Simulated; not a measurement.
# O8BaTa2Bi2, PBE: a self-consistent calculation at fixed positions

Program: an electronic-structure code (development build), plane waves with its own PAW datasets. The cell is a crystal's, with a point defect. It was generated, and needn't be a real material.

## Input

Lengths are in Å, energies in eV and positions fractional. Keys for the starting density, mixing and convergence are left out.

```yaml
crystal:
  lattice:
    - [0.027519, 4.189217, -0.04902]
    - [3.855553, 0.027519, 0.067229]
    - [1.72249, 2.268086, -12.468768]
  atoms:
    - { symbol: O, position: [0.357621, 0.321451, 0.316532] }
    - { symbol: O, position: [0.646106, 0.662936, 0.678915] }
    - { symbol: Ba, position: [0.011892, 0.011432, 0.000543] }
    - { symbol: Ta, position: [0.44595, 0.427825, 0.170101] }
    - { symbol: Ta, position: [0.604672, 0.61228, 0.823549] }
    - { symbol: O, position: [0.716734, 0.213525, 0.500434] }
    - { symbol: O, position: [0.243864, 0.731096, 0.510849] }
    - { symbol: O, position: [0.912452, 0.434611, 0.152328] }
    - { symbol: O, position: [0.394248, 0.888754, 0.154521] }
    - { symbol: O, position: [0.138106, 0.601784, 0.857483] }
    - { symbol: O, position: [0.602864, 0.109287, 0.826459] }
    - { symbol: Bi, position: [0.224602, 0.247611, 0.591917] }
    - { symbol: Bi, position: [0.77319, 0.755548, 0.409868] }
kpoints:
  mp_grid: { grid: [5, 5, 2], shift: [0.5, 0.5, 0.0] }
magnetization:
  spin_polarized: false
scf:
  occupations: { method: fermi_dirac, width: 0.1169 }
  lower_state_search: "off"
hamiltonian:
  pseudopotentials: { kind: paw }
  xc: pbe
basis:
  ecutwfc: 420
```

## Result

- Free energy: -55152.0431 eV per cell, -4242.4649 eV per atom (its zero depends on the PAW datasets)
- Energy extrapolated to zero smearing: -55151.9752 eV per cell
- Valence electrons: 114
- k-points at the start of the run: 26
- Spin: not polarised

Electrons near each atom are the smooth valence density's integral over a sphere (radii in Å: O 0.95, Ba 1.40, Ta 1.40, Bi 1.40). The spheres may overlap, only waves up to 11 Å⁻¹ are summed, and the values aren't ionic charges.

| Atom | Electrons |
|---|---|
| O 1 | 5.68 |
| O 2 | 5.70 |
| Ba 3 | 7.50 |
| Ta 4 | 12.17 |
| Ta 5 | 12.08 |
| O 6 | 5.68 |
| O 7 | 5.71 |
| O 8 | 5.73 |
| O 9 | 5.86 |
| O 10 | 5.74 |
| O 11 | 5.83 |
| Bi 12 | 12.80 |
| Bi 13 | 12.61 |

Long-wave Fourier components of the smooth valence density, as its integral over the cell times exp(-iG·r), in electrons:

| h k l | d, Å | Re | Im |
|---|---|---|---|
| 0 0 1 | 12.469 | -6.85 | 0.83 |
| 0 0 2 | 6.235 | 1.13 | -2.13 |
| 0 0 3 | 4.157 | -28.6 | -0.54 |
| 1 0 1 | 4.147 | -3.65 | -0.93 |
| 1 0 0 | 4.113 | -14.2 | 0.61 |
| 0 1 0 | 3.829 | -13.3 | 2.22 |
| 0 1 1 | 3.788 | -5.76 | 2.50 |
| 1 0 2 | 3.778 | 1.72 | -1.59 |
| 1 0 -1 | 3.703 | 3.18 | -0.67 |
| 0 1 -1 | 3.544 | 2.52 | -0.09 |
| 0 1 2 | 3.450 | -1.07 | 1.47 |
| 1 0 3 | 3.247 | 34.6 | 0.64 |
| 1 0 -2 | 3.169 | 30.2 | -2.46 |
| 0 0 4 | 3.117 | -16.7 | -1.83 |

This state isn't known to be the ground state.
